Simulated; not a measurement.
# Cu2Ce2Si2, PBE: a self-consistent calculation at fixed positions

Program: an electronic-structure code (development build), plane waves with its own PAW datasets. The cell is a known structure type with other elements put in, at an estimated volume. It was generated, and needn't be a real material.

## Input

Lengths are in Å, energies in eV and positions fractional. Keys for the starting density, mixing and convergence are left out.

```yaml
crystal:
  lattice:
    - [2.192061, 3.796756, 0.0]
    - [-2.192061, 3.796756, 0.0]
    - [0.0, 0.0, 7.523699]
  atoms:
    - { symbol: Cu, position: [0.3333, 0.3334, 0.25] }
    - { symbol: Cu, position: [0.6666, 0.6667, 0.75] }
    - { symbol: Ce, position: [0.0, 0.0, 0.0] }
    - { symbol: Ce, position: [0.0, 0.0, 0.5] }
    - { symbol: Si, position: [0.3333, 0.3334, 0.75] }
    - { symbol: Si, position: [0.6666, 0.6667, 0.25] }
kpoints:
  mp_grid: { grid: [5, 5, 3], shift: [0.0, 0.0, 0.0] }
magnetization:
  spin_polarized: false
scf:
  occupations: { method: fermi_dirac }
  lower_state_search: "off"
hamiltonian:
  pseudopotentials: { kind: paw }
  xc: pbe
basis:
  ecutwfc: 420
```

## Result

- Free energy: -27676.4129 eV per cell, -4612.7355 eV per atom (its zero depends on the PAW datasets)
- Energy extrapolated to zero smearing: -27676.1834 eV per cell
- Valence electrons: 70
- k-points at the start of the run: 18
- Spin: not polarised

Electrons near each atom are the smooth valence density's integral over a sphere (radii in Å: Cu 1.40, Ce 1.40, Si 1.40). The spheres may overlap, only waves up to 11 Å⁻¹ are summed, and the values aren't ionic charges.

| Atom | Electrons |
|---|---|
| Cu 1 | 18.58 |
| Cu 2 | 18.58 |
| Ce 3 | 9.34 |
| Ce 4 | 9.34 |
| Si 5 | 3.30 |
| Si 6 | 3.30 |

Long-wave Fourier components of the smooth valence density, as its integral over the cell times exp(-iG·r), in electrons:

| h k l | d, Å | Re | Im |
|---|---|---|---|
| 0 1 0 | 3.797 | -5.15 | 0.01 |
| 1 0 0 | 3.797 | -5.15 | -0.01 |
| 1 1 0 | 3.797 | -5.14 | 0.00 |
| 0 0 2 | 3.762 | -22.8 | 0.00 |
| 0 1 1 | 3.390 | -23.9 | 0.01 |
| 0 1 -1 | 3.390 | 23.9 | -0.01 |
| 1 0 1 | 3.390 | -23.9 | -0.01 |
| 1 0 -1 | 3.390 | 23.9 | 0.01 |
| 1 1 1 | 3.390 | 23.9 | 0.00 |
| 1 1 -1 | 3.390 | -23.9 | 0.00 |
| 0 1 2 | 2.672 | 21.7 | 0.00 |
| 0 1 -2 | 2.672 | 21.7 | 0.00 |
| 1 0 2 | 2.672 | 21.7 | 0.00 |
| 1 0 -2 | 2.672 | 21.7 | 0.00 |

This state isn't known to be the ground state.
